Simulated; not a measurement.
# Ta3Ge6, r2SCAN with spin-orbit coupling: a self-consistent calculation at fixed positions

Program: an electronic-structure code (development build), plane waves with its own PAW datasets. The cell is strained, with displaced atoms. It was generated, and needn't be a real material.

## Input

Lengths are in Å, energies in eV and positions fractional. Keys for the starting density, mixing and convergence are left out.

```yaml
crystal:
  lattice:
    - [2.482515, 4.301521, 0.002972]
    - [-2.479544, 4.299806, 0.001385]
    - [0.002448, 0.003881, 7.639547]
  atoms:
    - { symbol: Ta, position: [0.553669, 0.486967, 0.512206] }
    - { symbol: Ta, position: [0.505217, 0.954774, 0.818152] }
    - { symbol: Ta, position: [0.032012, 0.50406, 0.145656] }
    - { symbol: Ge, position: [0.134046, 0.155735, 0.53807] }
    - { symbol: Ge, position: [0.803556, 0.373394, 0.818976] }
    - { symbol: Ge, position: [0.733698, 0.149846, 0.168243] }
    - { symbol: Ge, position: [0.834124, 0.856245, 0.527893] }
    - { symbol: Ge, position: [0.088694, 0.723349, 0.793741] }
    - { symbol: Ge, position: [0.372891, 0.85164, 0.162014] }
kpoints:
  mp_grid: { grid: [4, 4, 3], shift: [0.0, 0.0, 0.5] }
magnetization:
  noncollinear: true
  spin_orbit: true
scf:
  occupations: { method: fermi_dirac }
hamiltonian:
  pseudopotentials: { kind: paw_fr }
  xc: r2scan
basis:
  ecutwfc: 500
```

## Result

- Free energy: -55559.6396 eV per cell, -6173.2933 eV per atom (its zero depends on the PAW datasets)
- Energy extrapolated to zero smearing: -55559.5781 eV per cell
- Valence electrons: 123
- k-points at the start of the run: 26
- Spin: spinor wavefunctions, with every site's spin moment under 0.01 μB

Electrons near each atom are the smooth valence density's integral over a sphere (radii in Å: Ta 1.40, Ge 1.40). The spheres may overlap, only waves up to 11 Å⁻¹ are summed, and the values aren't ionic charges.

| Atom | Electrons |
|---|---|
| Ta 1 | 11.12 |
| Ta 2 | 11.28 |
| Ta 3 | 10.89 |
| Ge 4 | 13.14 |
| Ge 5 | 13.22 |
| Ge 6 | 12.86 |
| Ge 7 | 13.23 |
| Ge 8 | 13.20 |
| Ge 9 | 12.92 |

Long-wave Fourier components of the smooth valence density, as its integral over the cell times exp(-iG·r), in electrons:

| h k l | d, Å | Re | Im |
|---|---|---|---|
| 0 0 1 | 7.639 | -2.90 | 9.52 |
| 1 1 0 | 4.301 | 3.89 | -6.34 |
| 1 0 0 | 4.299 | 8.86 | 10.8 |
| 0 1 0 | 4.297 | 7.73 | 4.59 |
| 0 0 2 | 3.820 | -6.34 | -16.9 |
| 1 1 1 | 3.749 | -0.93 | -2.61 |
| 1 0 1 | 3.748 | -6.18 | 6.68 |
| 1 1 -1 | 3.746 | -2.11 | 1.02 |
| 0 1 -1 | 3.745 | 1.53 | 6.16 |
| 1 0 -1 | 3.745 | -1.23 | -8.79 |
| 0 1 1 | 3.745 | -7.96 | -2.03 |
| 1 1 2 | 2.857 | -3.96 | -1.46 |
| 1 0 2 | 2.857 | -2.11 | -0.53 |
| 0 1 -2 | 2.855 | 3.75 | 3.89 |

This state isn't known to be the ground state.
